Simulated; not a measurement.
# AsP2O8Cs, PBE: a self-consistent calculation at fixed positions

Program: an electronic-structure code (development build), plane waves with its own PAW datasets. The cell is a known structure type with other elements put in, then strained and with its atoms displaced. It was generated, and needn't be a real material.

## Input

Lengths are in Å, energies in eV and positions fractional. Keys for the starting density, mixing and convergence are left out.

```yaml
crystal:
  lattice:
    - [4.670874, 0.097164, -0.129986]
    - [-2.251291, 4.129947, 0.155409]
    - [-0.24857, 0.199649, 9.176651]
  atoms:
    - { symbol: As, position: [0.017225, 0.998916, 0.494539] }
    - { symbol: P, position: [0.315792, 0.655179, 0.711678] }
    - { symbol: P, position: [0.625156, 0.334171, 0.280009] }
    - { symbol: O, position: [0.321823, 0.697158, 0.853791] }
    - { symbol: O, position: [0.718476, 0.32659, 0.143392] }
    - { symbol: O, position: [0.37101, 0.090506, 0.374257] }
    - { symbol: O, position: [0.944616, 0.306127, 0.34958] }
    - { symbol: O, position: [0.71629, 0.656069, 0.381457] }
    - { symbol: O, position: [0.623012, 0.970732, 0.629988] }
    - { symbol: O, position: [0.028516, 0.691233, 0.610664] }
    - { symbol: O, position: [0.32236, 0.351781, 0.606671] }
    - { symbol: Cs, position: [0.035201, 0.026179, 0.027893] }
kpoints:
  mp_grid: { grid: [4, 4, 2], shift: [0.0, 0.0, 0.0] }
magnetization:
  spin_polarized: false
scf:
  occupations: { method: fermi_dirac }
  lower_state_search: "off"
hamiltonian:
  pseudopotentials: { kind: paw }
  xc: pbe
basis:
  ecutwfc: 420
```

## Result

- Free energy: -16573.2891 eV per cell, -1381.1074 eV per atom (its zero depends on the PAW datasets)
- Energy extrapolated to zero smearing: -16573.2875 eV per cell
- Valence electrons: 82
- k-points at the start of the run: 20
- Spin: not polarised

Electrons near each atom are the smooth valence density's integral over a sphere (radii in Å: As 1.40, P 1.39, O 0.95, Cs 1.40). The spheres may overlap, only waves up to 11 Å⁻¹ are summed, and the values aren't ionic charges.

| Atom | Electrons |
|---|---|
| As 1 | 14.98 |
| P 2 | 8.82 |
| P 3 | 9.89 |
| O 4 | 6.08 |
| O 5 | 6.06 |
| O 6 | 5.96 |
| O 7 | 5.77 |
| O 8 | 5.77 |
| O 9 | 5.68 |
| O 10 | 5.87 |
| O 11 | 5.65 |
| Cs 12 | 6.72 |

Long-wave Fourier components of the smooth valence density, as its integral over the cell times exp(-iG·r), in electrons:

| h k l | d, Å | Re | Im |
|---|---|---|---|
| 0 0 1 | 9.159 | -26.1 | -3.04 |
| 0 0 2 | 4.580 | 9.64 | -1.35 |
| 0 1 0 | 4.173 | 9.30 | -2.25 |
| 1 0 0 | 4.146 | 9.33 | -1.14 |
| 1 -1 0 | 3.998 | 6.08 | -3.61 |
| 0 1 1 | 3.864 | -23.7 | -0.03 |
| 1 0 -1 | 3.817 | -21.2 | 3.43 |
| 1 -1 -1 | 3.762 | 0.25 | 5.47 |
| 1 0 1 | 3.739 | 6.43 | -2.51 |
| 0 1 -1 | 3.734 | 6.98 | -0.46 |
| 1 -1 1 | 3.574 | -22.8 | 1.38 |
| 0 1 2 | 3.156 | 11.3 | 0.88 |
| 1 -1 -2 | 3.122 | 19.2 | -4.48 |
| 1 0 -2 | 3.117 | 11.3 | -2.04 |

This state isn't known to be the ground state.
